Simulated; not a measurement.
# Pr3Sn4Li4, a composed functional: a self-consistent calculation at fixed positions

Program: an electronic-structure code (development build), plane waves with its own PAW datasets. The cell is a known structure type with other elements put in, then strained and with its atoms displaced. It was generated, and needn't be a real material.

## Input

Lengths are in Å, energies in eV and positions fractional. Keys for the starting density, mixing and convergence are left out.

```yaml
crystal:
  lattice:
    - [-0.016457, 7.467082, -0.038724]
    - [4.786713, -0.010681, 0.01721]
    - [2.35658, 3.769891, -7.986761]
  atoms:
    - { symbol: Pr, position: [0.99994, 0.026921, 0.00971] }
    - { symbol: Pr, position: [0.395021, 0.861561, 0.262133] }
    - { symbol: Pr, position: [0.603055, 0.183557, 0.740594] }
    - { symbol: Sn, position: [0.718898, 0.535297, 0.00924] }
    - { symbol: Sn, position: [0.31492, 0.49231, 0.008484] }
    - { symbol: Sn, position: [0.186181, 0.111411, 0.604657] }
    - { symbol: Sn, position: [0.822148, 0.741435, 0.41317] }
    - { symbol: Li, position: [0.675115, 0.305221, 0.339057] }
    - { symbol: Li, position: [0.982717, 0.381469, 0.353427] }
    - { symbol: Li, position: [0.307466, 0.689548, 0.674437] }
    - { symbol: Li, position: [0.963514, 0.635092, 0.672832] }
kpoints:
  mp_grid: { grid: [3, 4, 3], shift: [0.5, 0.5, 0.0] }
magnetization:
  spin_polarized: false
scf:
  occupations: { method: gaussian, width: 0.1614 }
  lower_state_search: "off"
hamiltonian:
  pseudopotentials: { kind: paw }
  xc:
    exchange: { pbe: { weight: 1.0, kappa: 1.293, mu: 0.1864 } }
    correlation: { pbe: { weight: 1.0, beta: 0.0406 } }
basis:
  ecutwfc: 420
```

## Result

- Free energy: -45634.6163 eV per cell, -4148.6015 eV per atom (its zero depends on the PAW datasets)
- Energy extrapolated to zero smearing: -45634.2083 eV per cell
- Valence electrons: 107
- k-points at the start of the run: 18
- Spin: not polarised

Electrons near each atom are the smooth valence density's integral over a sphere (radii in Å: Pr 1.40, Sn 1.40, Li 1.40). The spheres may overlap, only waves up to 11 Å⁻¹ are summed, and the values aren't ionic charges.

| Atom | Electrons |
|---|---|
| Pr 1 | 10.38 |
| Pr 2 | 10.31 |
| Pr 3 | 10.33 |
| Sn 4 | 12.34 |
| Sn 5 | 12.31 |
| Sn 6 | 12.33 |
| Sn 7 | 12.39 |
| Li 8 | 2.74 |
| Li 9 | 3.05 |
| Li 10 | 2.90 |
| Li 11 | 2.78 |

Long-wave Fourier components of the smooth valence density, as its integral over the cell times exp(-iG·r), in electrons:

| h k l | d, Å | Re | Im |
|---|---|---|---|
| 0 0 1 | 7.976 | 8.59 | -0.56 |
| 1 0 1 | 6.790 | -1.88 | 0.00 |
| 1 0 0 | 6.736 | -0.18 | 1.18 |
| 0 1 0 | 4.594 | -0.91 | 3.12 |
| 0 1 1 | 4.576 | 0.90 | 0.83 |
| 1 0 2 | 4.353 | -2.38 | 2.32 |
| 1 0 -1 | 4.310 | -10.1 | -0.37 |
| 1 -1 0 | 4.038 | 14.0 | -11.4 |
| 1 1 1 | 4.022 | 11.1 | 6.97 |
| 0 0 2 | 3.988 | 15.7 | -3.25 |
| 2 0 1 | 3.733 | 20.3 | 1.09 |
| 1 -1 1 | 3.619 | 10.1 | 9.80 |
| 1 1 0 | 3.592 | 0.76 | -7.39 |
| 1 1 2 | 3.590 | -5.15 | -8.79 |

This state isn't known to be the ground state.
